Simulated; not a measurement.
# Ba6P6Na6, a composed functional: a self-consistent calculation at fixed positions

Program: an electronic-structure code (development build), plane waves with its own PAW datasets. The cell is disordered. It was generated, and needn't be a real material.

## Input

Lengths are in Å, energies in eV and positions fractional. Keys for the starting density, mixing and convergence are left out.

```yaml
crystal:
  lattice:
    - [8.299079, -0.901846, 0.440649]
    - [0.511002, 8.927499, -0.63837]
    - [0.169286, -0.858963, 7.930659]
  atoms:
    - { symbol: Ba, position: [0.573858, 0.396089, 0.508289] }
    - { symbol: Ba, position: [0.97808, 0.5652, 0.415808] }
    - { symbol: Ba, position: [0.384111, 0.076214, 0.667883] }
    - { symbol: Ba, position: [0.296222, 0.688447, 0.717646] }
    - { symbol: Ba, position: [0.649928, 0.424916, 0.055184] }
    - { symbol: Ba, position: [0.137634, 0.178152, 0.337673] }
    - { symbol: P, position: [0.640697, 0.079534, 0.919969] }
    - { symbol: P, position: [0.184269, 0.857705, 0.414252] }
    - { symbol: P, position: [0.997924, 0.384673, 0.715062] }
    - { symbol: P, position: [0.742928, 0.833264, 0.928486] }
    - { symbol: Na, position: [0.392915, 0.726269, 0.140692] }
    - { symbol: Na, position: [0.961062, 0.175951, 0.959152] }
    - { symbol: Na, position: [0.667585, 0.017897, 0.245425] }
    - { symbol: Na, position: [0.993734, 0.653682, 0.021012] }
    - { symbol: Na, position: [0.260329, 0.398563, 0.945814] }
    - { symbol: Na, position: [0.813143, 0.075247, 0.602682] }
    - { symbol: P, position: [0.207085, 0.974907, 0.987215] }
    - { symbol: P, position: [0.787884, 0.585577, 0.76323] }
kpoints:
  mp_grid: { grid: [2, 2, 3], shift: [0.0, 0.5, 0.5] }
magnetization:
  spin_polarized: false
scf:
  occupations: { method: cold, width: 0.2781 }
  lower_state_search: "off"
hamiltonian:
  pseudopotentials: { kind: paw }
  xc: { exchange: b88, correlation: pbe }
basis:
  ecutwfc: 420
```

## Result

- Free energy: -49325.3466 eV per cell, -2740.2970 eV per atom (its zero depends on the PAW datasets)
- Energy extrapolated to zero smearing: -49325.3527 eV per cell
- Valence electrons: 144
- k-points at the start of the run: 6
- Spin: not polarised

Electrons near each atom are the smooth valence density's integral over a sphere (radii in Å: Ba 1.40, P 1.39, Na 1.40). The spheres may overlap, only waves up to 11 Å⁻¹ are summed, and the values aren't ionic charges.

| Atom | Electrons |
|---|---|
| Ba 1 | 7.42 |
| Ba 2 | 7.44 |
| Ba 3 | 7.45 |
| Ba 4 | 7.40 |
| Ba 5 | 7.42 |
| Ba 6 | 7.41 |
| P 7 | 4.38 |
| P 8 | 4.32 |
| P 9 | 4.30 |
| P 10 | 4.27 |
| Na 11 | 8.27 |
| Na 12 | 8.34 |
| Na 13 | 8.31 |
| Na 14 | 8.30 |
| Na 15 | 8.34 |
| Na 16 | 8.28 |
| P 17 | 4.25 |
| P 18 | 4.46 |

Long-wave Fourier components of the smooth valence density, as the integral over the cell of the density times exp(-iG·r), in electrons:

| h k l | d, Å | Re | Im |
|---|---|---|---|
| 0 1 0 | 8.816 | -0.77 | -6.20 |
| 1 0 0 | 8.322 | 6.84 | -0.79 |
| 0 0 1 | 7.830 | 13.6 | 6.51 |
| 0 1 -1 | 6.433 | -9.73 | 8.43 |
| 1 -1 0 | 6.178 | -13.8 | 5.39 |
| 1 0 1 | 5.935 | 2.50 | 0.70 |
| 1 1 0 | 5.934 | 4.60 | 1.98 |
| 1 0 -1 | 5.496 | 1.21 | -2.23 |
| 0 1 1 | 5.408 | -0.32 | 2.53 |
| 1 -1 1 | 5.334 | 3.99 | 9.30 |
| 1 1 -1 | 4.876 | -0.07 | 1.41 |
| 1 1 1 | 4.595 | -3.82 | -0.94 |
| 1 -1 -1 | 4.477 | 4.27 | 9.25 |
| 0 2 0 | 4.408 | 8.64 | -18.4 |

This state isn't known to be the ground state.
